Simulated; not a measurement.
# Ti8O16, PBE +U: a self-consistent calculation at fixed positions

Program: an electronic-structure code (development build), plane waves with its own PAW datasets. The cell is a crystal's, with a point defect. It was generated, and needn't be a real material.

## Input

Lengths are in Å, energies in eV and positions fractional. Keys for the starting density, mixing and convergence are left out.

```yaml
crystal:
  lattice:
    - [4.64066913, 4.64066913, 0.0]
    - [-4.64066913, 4.64066913, 0.0]
    - [0.0, 0.0, 5.98646318]
  atoms:
    - { symbol: Ti, position: [0.0, 0.0, 0.0], spin: 1.0 }
    - { symbol: Ti, position: [0.0, 0.0, 0.5] }
    - { symbol: Ti, position: [0.5, 0.5, 0.0] }
    - { symbol: Ti, position: [0.5, 0.5, 0.5] }
    - { symbol: Ti, position: [0.5, 0.0, 0.25] }
    - { symbol: Ti, position: [0.5, 0.0, 0.75] }
    - { symbol: Ti, position: [0.0, 0.5, 0.25] }
    - { symbol: Ti, position: [0.0, 0.5, 0.75] }
    - { symbol: O, position: [0.315376347, 0.0, 0.0] }
    - { symbol: O, position: [0.304, 0.0, 0.5] }
    - { symbol: O, position: [0.804, 0.5, 0.0] }
    - { symbol: O, position: [0.804, 0.5, 0.5] }
    - { symbol: O, position: [0.684623653, 0.0, 0.0] }
    - { symbol: O, position: [0.696, 0.0, 0.5] }
    - { symbol: O, position: [0.196, 0.5, 0.0] }
    - { symbol: O, position: [0.196, 0.5, 0.5] }
    - { symbol: O, position: [0.5, 0.696, 0.25] }
    - { symbol: O, position: [0.5, 0.696, 0.75] }
    - { symbol: O, position: [0.0, 0.203415301, 0.259458292] }
    - { symbol: O, position: [0.0, 0.203415301, 0.740541708] }
    - { symbol: O, position: [0.5, 0.304, 0.25] }
    - { symbol: O, position: [0.5, 0.304, 0.75] }
    - { symbol: O, position: [0.0, 0.796584699, 0.259458292] }
    - { symbol: O, position: [0.0, 0.796584699, 0.740541708] }
kpoints:
  mp_grid: { grid: [3, 3, 3], shift: [0.0, 0.0, 0.0] }
magnetization:
  spin_polarized: true
scf:
  occupations: { method: fermi_dirac }
hamiltonian:
  pseudopotentials: { kind: paw }
  xc: pbe
  hubbard:
    projectors: all-electron-ortho-atomic
    sites: [{ species: Ti, l: d, u_eff: 3.83 }]
basis:
  ecutwfc: 420
total_charge: -1
```

## Result

- Free energy: -29072.9540 eV per cell, -1211.3731 eV per atom (its zero depends on the PAW datasets)
- Energy extrapolated to zero smearing: -29072.9484 eV per cell
- Valence electrons: 193
- k-points at the start of the run: 8
- Spin: collinear
- Total spin moment of the cell: about 1.1 μB

Electrons near each atom are the smooth valence density's integral over a sphere (radii in Å: Ti 1.40, O 0.95). The spheres may overlap, only waves up to 11 Å⁻¹ are summed, and the values aren't ionic charges. The spin moments are the program's own, from other spheres that don't overlap.

| Atom | Electrons | Spin moment, μB |
|---|---|---|
| Ti 1 | 11.36 | 0.69 |
| Ti 2 | 11.77 | 0.02 |
| Ti 3 | 11.71 | 0.00 |
| Ti 4 | 11.71 | 0.00 |
| Ti 5 | 11.85 | 0.00 |
| Ti 6 | 11.85 | 0.00 |
| Ti 7 | 11.84 | 0.01 |
| Ti 8 | 11.84 | 0.01 |
| O 9 | 5.81 | -0.01 |
| O 10 | 5.80 | 0.00 |
| O 11 | 5.79 | 0.00 |
| O 12 | 5.79 | 0.00 |
| O 13 | 5.81 | -0.01 |
| O 14 | 5.80 | 0.00 |
| O 15 | 5.79 | 0.00 |
| O 16 | 5.79 | 0.00 |
| O 17 | 5.79 | 0.00 |
| O 18 | 5.79 | 0.00 |
| O 19 | 5.79 | 0.00 |
| O 20 | 5.79 | 0.00 |
| O 21 | 5.79 | 0.00 |
| O 22 | 5.79 | 0.00 |
| O 23 | 5.79 | 0.00 |
| O 24 | 5.79 | 0.00 |

Long-wave Fourier components of the smooth valence density, as its integral over the cell times exp(-iG·r), in electrons:

| h k l | d, Å | Re | Im |
|---|---|---|---|
| 0 1 0 | 6.563 | -0.93 | 0.00 |
| 1 0 0 | 6.563 | -0.56 | 0.00 |
| 0 0 1 | 5.987 | -1.30 | 0.00 |
| 1 1 0 | 4.641 | -1.59 | 0.00 |
| 1 -1 0 | 4.641 | -1.59 | 0.00 |
| 0 1 1 | 4.423 | -0.27 | 0.00 |
| 0 1 -1 | 4.423 | -0.27 | 0.00 |
| 1 0 1 | 4.423 | -1.90 | 0.00 |
| 1 0 -1 | 4.423 | -1.90 | 0.00 |
| 1 1 1 | 3.668 | -0.92 | 0.00 |
| 1 1 -1 | 3.668 | -0.92 | 0.00 |
| 1 -1 1 | 3.668 | -0.92 | 0.00 |
| 1 -1 -1 | 3.668 | -0.92 | 0.00 |
| 0 2 0 | 3.281 | 67.5 | 0.00 |

This state isn't known to be the ground state.
